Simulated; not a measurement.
# F4La2Cu, r2SCAN: a self-consistent calculation at fixed positions

Program: an electronic-structure code (development build), plane waves with its own PAW datasets. The cell is a known structure type with other elements put in, at an estimated volume. It was generated, and needn't be a real material.

## Input

Lengths are in Å, energies in eV and positions fractional. Keys for the starting density, mixing and convergence are left out.

```yaml
crystal:
  lattice:
    - [0.0, 4.04058723, 0.0]
    - [4.04058723, 0.0, 0.0]
    - [2.02029361, 2.02029361, -6.20167294]
  atoms:
    - { symbol: F, position: [0.0, 0.5, 0.0] }
    - { symbol: F, position: [0.5, 0.0, 0.0] }
    - { symbol: La, position: [0.3569, 0.3569, 0.2862] }
    - { symbol: La, position: [0.6431, 0.6431, 0.7138] }
    - { symbol: Cu, position: [0.0, 0.0, 0.0], spin: 1.0 }
    - { symbol: F, position: [0.1523, 0.1523, 0.6954] }
    - { symbol: F, position: [0.8477, 0.8477, 0.3046] }
kpoints:
  mp_grid: { grid: [5, 5, 3], shift: [0.5, 0.5, 0.0] }
magnetization:
  spin_polarized: true
scf:
  occupations: { method: fermi_dirac }
hamiltonian:
  pseudopotentials: { kind: paw }
  xc: r2scan
basis:
  ecutwfc: 500
```

## Result

- Free energy: -22404.3785 eV per cell, -3200.6255 eV per atom (its zero depends on the PAW datasets)
- Energy extrapolated to zero smearing: -22404.3324 eV per cell
- Valence electrons: 69
- k-points at the start of the run: 24
- Spin: collinear
- Total spin moment of the cell: about 2.2 μB

Electrons near each atom are the smooth valence density's integral over a sphere (radii in Å: F 0.96, La 1.40, Cu 1.40). The spheres may overlap, only waves up to 11 Å⁻¹ are summed, and the values aren't ionic charges. The spin moments are the program's own, from other spheres that don't overlap.

| Atom | Electrons | Spin moment, μB |
|---|---|---|
| F 1 | 6.80 | 0.01 |
| F 2 | 6.80 | 0.01 |
| La 3 | 8.24 | 0.31 |
| La 4 | 8.24 | 0.31 |
| Cu 5 | 19.50 | 0.01 |
| F 6 | 6.77 | 0.06 |
| F 7 | 6.77 | 0.06 |

Long-wave Fourier components of the smooth valence density, as its integral over the cell times exp(-iG·r), in electrons:

| h k l | d, Å | Re | Im |
|---|---|---|---|
| 0 0 1 | 6.202 | 22.6 | 0.00 |
| 0 1 1 | 3.842 | 15.9 | 0.00 |
| 1 0 1 | 3.842 | 15.9 | 0.00 |
| 0 1 0 | 3.842 | 15.9 | 0.00 |
| 1 0 0 | 3.842 | 15.9 | 0.00 |
| 0 0 2 | 3.101 | 10.1 | 0.00 |
| 0 1 2 | 2.890 | 10.9 | 0.00 |
| 1 0 2 | 2.890 | 10.9 | 0.00 |
| 0 1 -1 | 2.890 | 10.9 | 0.00 |
| 1 0 -1 | 2.890 | 10.9 | 0.00 |
| 1 1 1 | 2.857 | 21.7 | 0.00 |
| 1 -1 0 | 2.857 | 21.7 | 0.00 |
| 1 -1 1 | 2.595 | -0.90 | 0.00 |
| 1 -1 -1 | 2.595 | -0.90 | 0.00 |

This state isn't known to be the ground state.
